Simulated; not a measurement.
# K4Sc2F12Na2, PBE: a self-consistent calculation at fixed positions

Program: an electronic-structure code (development build), plane waves with its own PAW datasets. The cell is a slab in vacuum. It was generated, and needn't be a real material.

## Input

Lengths are in Å, energies in eV and positions fractional. Keys for the starting density, mixing and convergence are left out.

```yaml
crystal:
  lattice:
    - [5.886582, 0.0, 0.0]
    - [2.94919, -5.106167, 0.0]
    - [0.0, 0.0, 21.145193]
  atoms:
    - { symbol: K, position: [0.457392, 0.463906, 0.142095] }
    - { symbol: K, position: [0.792782, 0.790398, 0.370429] }
    - { symbol: K, position: [0.791576, 0.789148, 0.028836] }
    - { symbol: K, position: [0.129135, 0.121808, 0.256032] }
    - { symbol: Sc, position: [0.127231, 0.127288, 0.085255] }
    - { symbol: Sc, position: [0.450529, 0.460759, 0.312355] }
    - { symbol: F, position: [0.967317, 0.440227, 0.139659] }
    - { symbol: F, position: [0.300592, 0.767924, 0.365902] }
    - { symbol: F, position: [0.271449, 0.283638, 0.032307] }
    - { symbol: F, position: [0.619083, 0.612315, 0.259075] }
    - { symbol: F, position: [0.283485, 0.815363, 0.031611] }
    - { symbol: F, position: [0.608842, 0.146975, 0.260203] }
    - { symbol: F, position: [0.974784, 0.964471, 0.138756] }
    - { symbol: F, position: [0.297671, 0.303762, 0.366449] }
    - { symbol: F, position: [0.430728, 0.973612, 0.139085] }
    - { symbol: F, position: [0.76311, 0.307168, 0.365686] }
    - { symbol: F, position: [0.806085, 0.285113, 0.031306] }
    - { symbol: F, position: [0.137892, 0.617216, 0.259306] }
    - { symbol: Na, position: [0.788512, 0.796654, 0.198819] }
    - { symbol: Na, position: [0.123656, 0.13133, 0.425728] }
kpoints:
  mp_grid: { grid: [4, 4, 1], shift: [0.0, 0.0, 0.0] }
magnetization:
  spin_polarized: false
scf:
  occupations: { method: fermi_dirac }
  lower_state_search: "off"
hamiltonian:
  pseudopotentials: { kind: paw }
  xc: pbe
basis:
  ecutwfc: 420
```

## Result

- Free energy: -23124.8712 eV per cell, -1156.2436 eV per atom (its zero depends on the PAW datasets)
- Energy extrapolated to zero smearing: -23124.8264 eV per cell
- Valence electrons: 160
- k-points at the start of the run: 10
- Spin: not polarised

Electrons near each atom are the smooth valence density's integral over a sphere (radii in Å: K 1.40, Sc 1.40, F 0.96, Na 1.40). The spheres may overlap, only waves up to 11 Å⁻¹ are summed, and the values aren't ionic charges.

| Atom | Electrons |
|---|---|
| K 1 | 7.81 |
| K 2 | 7.80 |
| K 3 | 7.80 |
| K 4 | 7.82 |
| Sc 5 | 10.79 |
| Sc 6 | 10.74 |
| F 7 | 6.75 |
| F 8 | 6.75 |
| F 9 | 6.72 |
| F 10 | 6.73 |
| F 11 | 6.70 |
| F 12 | 6.74 |
| F 13 | 6.75 |
| F 14 | 6.75 |
| F 15 | 6.76 |
| F 16 | 6.74 |
| F 17 | 6.68 |
| F 18 | 6.74 |
| Na 19 | 8.62 |
| Na 20 | 8.35 |

Long-wave Fourier components of the smooth valence density, as its integral over the cell times exp(-iG·r), in electrons:

| h k l | d, Å | Re | Im |
|---|---|---|---|
| 0 0 1 | 21.145 | 27.1 | -108 |
| 0 0 2 | 10.573 | -14.5 | -7.65 |
| 0 0 3 | 7.048 | 26.6 | -27.4 |
| 0 0 4 | 5.286 | -10.9 | -21.0 |
| 0 1 0 | 5.106 | 3.69 | -8.52 |
| 1 1 0 | 5.103 | 1.90 | -9.70 |
| 1 0 0 | 5.097 | 4.74 | -9.66 |
| 0 1 1 | 4.963 | 4.68 | 3.60 |
| 0 1 -1 | 4.963 | 9.88 | -1.03 |
| 1 1 1 | 4.960 | -6.31 | -7.80 |
| 1 1 -1 | 4.960 | -5.18 | -2.49 |
| 1 0 1 | 4.955 | 3.44 | 2.66 |
| 1 0 -1 | 4.955 | 10.7 | -0.93 |
| 0 1 2 | 4.598 | 15.2 | -19.6 |

This state isn't known to be the ground state.
